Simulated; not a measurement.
# Ru2O2I2, a composed functional: a self-consistent calculation at fixed positions

Program: an electronic-structure code (development build), plane waves with its own PAW datasets. The cell is a known structure type with other elements put in, at an estimated volume. It was generated, and needn't be a real material.

## Input

Lengths are in Å, energies in eV and positions fractional. Keys for the starting density, mixing and convergence are left out.

```yaml
crystal:
  lattice:
    - [3.799527, 0.0, 0.0]
    - [0.0, 3.799527, 0.0]
    - [0.0, 0.0, 8.519645]
  atoms:
    - { symbol: Ru, position: [0.0, 0.5, 0.131], spin: 2.0 }
    - { symbol: Ru, position: [0.5, 0.0, 0.869], spin: -2.0 }
    - { symbol: O, position: [0.0, 0.0, 0.0] }
    - { symbol: O, position: [0.5, 0.5, 0.0] }
    - { symbol: I, position: [0.0, 0.5, 0.672] }
    - { symbol: I, position: [0.5, 0.0, 0.328] }
kpoints:
  mp_grid: { grid: [5, 5, 2], shift: [0, 0, 0] }
magnetization:
  spin_polarized: true
scf:
  occupations: { method: fermi_dirac }
hamiltonian:
  pseudopotentials: { kind: paw }
  xc: { exchange: pbe, correlation: pbe, exx: { coeff: 0.212 } }
basis:
  ecutwfc: 420
```

## Result

- Free energy: -27920.2497 eV per cell, -4653.3750 eV per atom (its zero depends on the PAW datasets)
- Energy extrapolated to zero smearing: -27920.2492 eV per cell
- Valence electrons: 78
- k-points at the start of the run: 12
- Spin: collinear
- Total spin moment of the cell: about 0.0 μB

Electrons near each atom are the smooth valence density's integral over a sphere (radii in Å: Ru 1.40, O 0.95, I 1.40). The spheres may overlap, only waves up to 11 Å⁻¹ are summed, and the values aren't ionic charges. The spin moments are the program's own, from other spheres that don't overlap.

| Atom | Electrons | Spin moment, μB |
|---|---|---|
| Ru 1 | 14.44 | 3.07 |
| Ru 2 | 14.44 | -3.07 |
| O 3 | 5.65 | 0.00 |
| O 4 | 5.65 | 0.00 |
| I 5 | 15.09 | -0.26 |
| I 6 | 15.09 | 0.26 |

Long-wave Fourier components of the smooth valence density, as its integral over the cell times exp(-iG·r), in electrons:

| h k l | d, Å | Re | Im |
|---|---|---|---|
| 0 0 1 | 8.520 | 16.9 | 0.00 |
| 0 0 2 | 4.260 | -5.62 | 0.00 |
| 0 1 1 | 3.470 | 0.00 | -4.54 |
| 0 1 -1 | 3.470 | 0.00 | 4.54 |
| 1 0 1 | 3.470 | 0.00 | 4.54 |
| 1 0 -1 | 3.470 | 0.00 | -4.54 |
| 0 0 3 | 2.840 | 13.5 | 0.00 |
| 0 1 2 | 2.836 | 0.00 | 33.9 |
| 0 1 -2 | 2.836 | 0.00 | -33.9 |
| 1 0 2 | 2.836 | 0.00 | -33.9 |
| 1 0 -2 | 2.836 | 0.00 | 33.9 |
| 1 1 0 | 2.687 | -26.9 | 0.00 |
| 1 -1 0 | 2.687 | -26.9 | 0.00 |
| 1 1 1 | 2.562 | 5.14 | 0.00 |

This state isn't known to be the ground state.
